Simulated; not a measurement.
# C2PNH6, BLYP: a self-consistent calculation at fixed positions

Program: an electronic-structure code (development build), plane waves with its own PAW datasets. The system is an isolated atom, molecule or cluster in a periodic box.

## Input

Lengths are in Å, energies in eV and positions fractional. Keys for the starting density, mixing and convergence are left out.

```yaml
crystal:
  lattice:
    - [10.887399, 0.0, 0.0]
    - [0.0, 13.871672, 0.0]
    - [0.0, 0.0, 12.443027]
  atoms:
    - { symbol: C, position: [0.493807691, 0.550167817, 0.42227248] }
    - { symbol: P, position: [0.429478498, 0.433534302, 0.481790924] }
    - { symbol: "N", position: [0.539909569, 0.608172988, 0.511544] }
    - { symbol: C, position: [0.481548205, 0.393893707, 0.594440135] }
    - { symbol: H, position: [0.420413664, 0.5855209, 0.381303273] }
    - { symbol: H, position: [0.56338415, 0.529318407, 0.367853543] }
    - { symbol: H, position: [0.46847018, 0.633865924, 0.546290087] }
    - { symbol: H, position: [0.579586336, 0.670031726, 0.476203764] }
    - { symbol: H, position: [0.442222673, 0.329968274, 0.625393283] }
    - { symbol: H, position: [0.551182786, 0.430988072, 0.632146457] }
kpoints:
  mp_grid: { grid: [1, 1, 1], shift: [0.0, 0.0, 0.0] }
magnetization:
  spin_polarized: false
scf:
  occupations: { method: fermi_dirac }
  lower_state_search: "off"
hamiltonian:
  pseudopotentials: { kind: paw }
  xc: blyp
basis:
  ecutwfc: 420
```

## Result

- Free energy: -1743.3174 eV per cell, -174.3317 eV per atom (its zero depends on the PAW datasets)
- Energy extrapolated to zero smearing: -1743.3174 eV per cell
- Valence electrons: 24
- k-points at the start of the run: 1
- Spin: not polarised

Electrons near each atom are the smooth valence density's integral over a sphere (radii in Å: C 1.06, P 1.39, N 1.02, H 0.66). The spheres may overlap, only waves up to 11 Å⁻¹ are summed, and the values aren't ionic charges.

| Atom | Electrons |
|---|---|
| C 1 | 4.64 |
| P 2 | 5.19 |
| N 3 | 5.49 |
| C 4 | 4.49 |
| H 5 | 0.92 |
| H 6 | 0.92 |
| H 7 | 1.09 |
| H 8 | 0.91 |
| H 9 | 0.90 |
| H 10 | 0.94 |

Long-wave Fourier components of the smooth valence density, as its integral over the cell times exp(-iG·r), in electrons:

| h k l | d, Å | Re | Im |
|---|---|---|---|
| 0 1 0 | 13.872 | -19.3 | 0.80 |
| 0 0 1 | 12.443 | -20.8 | 0.37 |
| 1 0 0 | 10.887 | -21.8 | -1.24 |
| 0 1 1 | 9.263 | 19.3 | -0.95 |
| 0 1 -1 | 9.263 | 14.1 | -1.60 |
| 1 1 0 | 8.565 | 15.4 | 0.22 |
| 1 -1 0 | 8.565 | 19.6 | 2.02 |
| 1 0 1 | 8.194 | 18.7 | 0.54 |
| 1 0 -1 | 8.194 | 19.0 | 1.47 |
| 1 1 1 | 7.055 | -15.4 | -0.09 |
| 1 1 -1 | 7.055 | -11.0 | 0.81 |
| 1 -1 1 | 7.055 | -14.4 | -2.27 |
| 1 -1 -1 | 7.055 | -19.7 | -2.36 |
| 0 2 0 | 6.936 | 8.39 | -1.31 |

This state isn't known to be the ground state.
